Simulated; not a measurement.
# Ir8B8Ce4, PBE: a self-consistent calculation at fixed positions

Program: an electronic-structure code (development build), plane waves with its own PAW datasets. The cell is a slab in vacuum. It was generated, and needn't be a real material.

## Input

Lengths are in Å, energies in eV and positions fractional. Keys for the starting density, mixing and convergence are left out.

```yaml
crystal:
  lattice:
    - [5.446315, 0.0, 0.0]
    - [1.734895, -5.012826, 0.0]
    - [0.0, 0.0, 18.176814]
  atoms:
    - { symbol: Ir, position: [0.463679, 0.836019, 0.179937] }
    - { symbol: Ir, position: [0.005846, 0.373204, 0.465339] }
    - { symbol: Ir, position: [0.948202, 0.320529, 0.039587] }
    - { symbol: Ir, position: [0.483156, 0.863087, 0.326553] }
    - { symbol: Ir, position: [0.967787, 0.845031, 0.184003] }
    - { symbol: Ir, position: [0.505946, 0.401007, 0.472585] }
    - { symbol: Ir, position: [0.952705, 0.812283, 0.034649] }
    - { symbol: Ir, position: [0.482856, 0.363217, 0.321954] }
    - { symbol: B, position: [0.292864, 0.686635, 0.252945] }
    - { symbol: B, position: [0.829136, 0.224843, 0.539606] }
    - { symbol: B, position: [0.644766, 0.033173, 0.254906] }
    - { symbol: B, position: [0.192413, 0.568309, 0.538014] }
    - { symbol: B, position: [0.126261, 0.001108, 0.110278] }
    - { symbol: B, position: [0.681959, 0.556107, 0.396757] }
    - { symbol: B, position: [0.774524, 0.654439, 0.109822] }
    - { symbol: B, position: [0.316948, 0.20155, 0.397344] }
    - { symbol: Ce, position: [0.970191, 0.341505, 0.252682] }
    - { symbol: Ce, position: [0.513634, 0.89472, 0.54173] }
    - { symbol: Ce, position: [0.462696, 0.333398, 0.109351] }
    - { symbol: Ce, position: [0.991736, 0.877347, 0.398933] }
kpoints:
  mp_grid: { grid: [4, 4, 1], shift: [0.0, 0.0, 0.0] }
magnetization:
  spin_polarized: false
scf:
  occupations: { method: fermi_dirac }
  lower_state_search: "off"
hamiltonian:
  pseudopotentials: { kind: paw }
  xc: pbe
basis:
  ecutwfc: 420
```

## Result

- Free energy: -123035.8392 eV per cell, -6151.7920 eV per atom (its zero depends on the PAW datasets)
- Energy extrapolated to zero smearing: -123035.3446 eV per cell
- Valence electrons: 208
- k-points at the start of the run: 10
- Spin: not polarised

Electrons near each atom are the smooth valence density's integral over a sphere (radii in Å: Ir 1.40, B 1.15, Ce 1.40). The spheres may overlap, only waves up to 11 Å⁻¹ are summed, and the values aren't ionic charges.

| Atom | Electrons |
|---|---|
| Ir 1 | 16.65 |
| Ir 2 | 16.59 |
| Ir 3 | 16.10 |
| Ir 4 | 16.69 |
| Ir 5 | 16.62 |
| Ir 6 | 16.61 |
| Ir 7 | 16.14 |
| Ir 8 | 16.62 |
| B 9 | 3.51 |
| B 10 | 2.89 |
| B 11 | 3.44 |
| B 12 | 2.76 |
| B 13 | 3.43 |
| B 14 | 3.37 |
| B 15 | 3.30 |
| B 16 | 3.37 |
| Ce 17 | 9.43 |
| Ce 18 | 9.32 |
| Ce 19 | 9.35 |
| Ce 20 | 9.43 |

Long-wave Fourier components of the smooth valence density, as its integral over the cell times exp(-iG·r), in electrons:

| h k l | d, Å | Re | Im |
|---|---|---|---|
| 0 0 1 | 18.177 | -19.2 | -109 |
| 0 0 2 | 9.088 | 23.9 | -8.21 |
| 0 0 3 | 6.059 | -12.6 | -23.7 |
| 1 0 0 | 5.147 | -0.74 | 6.12 |
| 0 1 0 | 5.013 | -3.77 | 3.20 |
| 1 0 1 | 4.952 | 33.3 | 17.6 |
| 1 0 -1 | 4.952 | 34.4 | -2.70 |
| 0 1 1 | 4.832 | 25.6 | 10.8 |
| 0 1 -1 | 4.832 | 5.01 | 21.7 |
| 0 0 4 | 4.544 | 20.4 | -11.1 |
| 1 0 2 | 4.479 | 31.5 | -8.86 |
| 1 0 -2 | 4.479 | 23.0 | 25.5 |
| 0 1 2 | 4.389 | -4.63 | -33.8 |
| 0 1 -2 | 4.389 | -36.1 | -8.28 |

This state isn't known to be the ground state.
